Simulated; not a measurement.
# B2Cu2Lu2, r2SCAN: a self-consistent calculation at fixed positions

Program: an electronic-structure code (development build), plane waves with its own PAW datasets. The cell is a known structure type with other elements put in, then strained and with its atoms displaced. It was generated, and needn't be a real material.

## Input

Lengths are in Å, energies in eV and positions fractional. Keys for the starting density, mixing and convergence are left out.

```yaml
crystal:
  lattice:
    - [1.96131, 3.396258, 8.2e-05]
    - [-1.956681, 3.393586, 0.00053]
    - [-0.000764, 0.000603, 6.679235]
  atoms:
    - { symbol: B, position: [0.330692, 0.381709, 0.742022] }
    - { symbol: B, position: [0.686526, 0.652936, 0.244197] }
    - { symbol: Cu, position: [0.368744, 0.323805, 0.259411] }
    - { symbol: Cu, position: [0.670299, 0.649555, 0.758702] }
    - { symbol: Lu, position: [0.998817, 0.004093, 0.969347] }
    - { symbol: Lu, position: [0.982541, 0.017247, 0.502754] }
kpoints:
  mp_grid: { grid: [5, 5, 3], shift: [0.0, 0.0, 0.5] }
magnetization:
  spin_polarized: false
scf:
  occupations: { method: fermi_dirac }
  lower_state_search: "off"
hamiltonian:
  pseudopotentials: { kind: paw }
  xc: r2scan
basis:
  ecutwfc: 500
```

## Result

- Free energy: -43063.7089 eV per cell, -7177.2848 eV per atom (its zero depends on the PAW datasets)
- Energy extrapolated to zero smearing: -43063.6457 eV per cell
- Valence electrons: 94
- k-points at the start of the run: 38
- Spin: not polarised

Electrons near each atom are the smooth valence density's integral over a sphere (radii in Å: B 1.15, Cu 1.40, Lu 1.40). The spheres may overlap, only waves up to 11 Å⁻¹ are summed, and the values aren't ionic charges.

| Atom | Electrons |
|---|---|
| B 1 | 2.68 |
| B 2 | 2.56 |
| Cu 3 | 18.81 |
| Cu 4 | 19.03 |
| Lu 5 | 22.98 |
| Lu 6 | 22.94 |

Long-wave Fourier components of the smooth valence density, as its integral over the cell times exp(-iG·r), in electrons:

| h k l | d, Å | Re | Im |
|---|---|---|---|
| 0 0 1 | 6.679 | -0.53 | 4.78 |
| 1 0 0 | 3.396 | 17.4 | 4.43 |
| 1 1 0 | 3.395 | 23.6 | 0.41 |
| 0 1 0 | 3.392 | 18.5 | -3.59 |
| 0 0 2 | 3.340 | 1.49 | 9.45 |
| 1 0 -1 | 3.027 | 21.1 | -6.67 |
| 1 0 1 | 3.027 | -21.0 | 6.06 |
| 1 1 1 | 3.027 | 24.0 | 0.99 |
| 1 1 -1 | 3.026 | -24.8 | -4.97 |
| 0 1 1 | 3.024 | -22.9 | 4.21 |
| 0 1 -1 | 3.024 | 22.4 | 1.69 |
| 1 0 -2 | 2.381 | 43.8 | -3.53 |
| 1 1 2 | 2.381 | 38.8 | 3.17 |
| 1 0 2 | 2.381 | 43.6 | 3.21 |

This state isn't known to be the ground state.
